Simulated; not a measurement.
# F6YCs2Na, a composed functional: a self-consistent calculation at fixed positions

Program: an electronic-structure code (development build), plane waves with its own PAW datasets. The cell is a known structure type with other elements put in, at an estimated volume, with no exact symmetry. It was generated, and needn't be a real material.

## Input

Lengths are in Å, energies in eV and positions fractional. Keys for the starting density, mixing and convergence are left out.

```yaml
crystal:
  lattice:
    - [-0.04112664, 4.46275137, 4.46437038]
    - [4.42506403, -0.004051, 4.42729474]
    - [4.37367373, 4.37428542, 0.0473393]
  atoms:
    - { symbol: F, position: [0.736374, 0.262372, 0.286392] }
    - { symbol: F, position: [0.273548, 0.745098, 0.219387] }
    - { symbol: F, position: [0.250453, 0.741235, 0.792018] }
    - { symbol: F, position: [0.746001, 0.251952, 0.749303] }
    - { symbol: F, position: [0.243786, 0.23403, 0.72692] }
    - { symbol: F, position: [0.784855, 0.723239, 0.264681] }
    - { symbol: "Y", position: [0.016052, 0.997137, 0.999717] }
    - { symbol: Cs, position: [0.230044, 0.257481, 0.216995] }
    - { symbol: Cs, position: [0.762171, 0.763917, 0.741928] }
    - { symbol: Na, position: [0.477346, 0.494095, 0.458821] }
kpoints:
  mp_grid: { grid: [4, 4, 4], shift: [0.0, 0.0, 0.0] }
magnetization:
  spin_polarized: false
scf:
  occupations: { method: tetrahedron }
  lower_state_search: "off"
hamiltonian:
  pseudopotentials: { kind: paw }
  xc: { exchange: r2scan, correlation: pbesol }
basis:
  ecutwfc: 500
```

## Result

- Free energy: -21634.1051 eV per cell, -2163.4105 eV per atom (its zero depends on the PAW datasets)
- Valence electrons: 80
- k-points at the start of the run: 36
- Spin: not polarised

Electrons near each atom are the smooth valence density's integral over a sphere (radii in Å: F 0.96, Y 1.40, Cs 1.40, Na 1.40). The spheres may overlap, only waves up to 11 Å⁻¹ are summed, and the values aren't ionic charges.

| Atom | Electrons |
|---|---|
| F 1 | 6.79 |
| F 2 | 6.81 |
| F 3 | 6.78 |
| F 4 | 6.74 |
| F 5 | 6.80 |
| F 6 | 6.75 |
| Y 7 | 9.09 |
| Cs 8 | 6.72 |
| Cs 9 | 6.72 |
| Na 10 | 9.02 |

Long-wave Fourier components of the smooth valence density, as its integral over the cell times exp(-iG·r), in electrons:

| h k l | d, Å | Re | Im |
|---|---|---|---|
| 1 0 0 | 5.169 | 1.29 | -1.86 |
| 0 1 0 | 5.111 | -1.32 | -0.26 |
| 1 1 1 | 5.105 | 1.57 | -3.86 |
| 0 0 1 | 5.033 | 1.07 | -1.87 |
| 1 1 0 | 4.421 | 17.2 | 0.33 |
| 1 0 1 | 4.419 | 16.2 | -3.23 |
| 0 1 1 | 4.419 | 17.1 | 8.43 |
| 1 -1 0 | 3.158 | 7.11 | -1.71 |
| 2 1 1 | 3.156 | 6.48 | 1.82 |
| 1 2 1 | 3.130 | 7.16 | 3.84 |
| 1 0 -1 | 3.122 | 7.46 | -5.75 |
| 0 1 -1 | 3.096 | 6.86 | -0.19 |
| 1 1 2 | 3.093 | 5.95 | 9.73 |
| 2 0 1 | 2.694 | 1.37 | -4.86 |

This state isn't known to be the ground state.
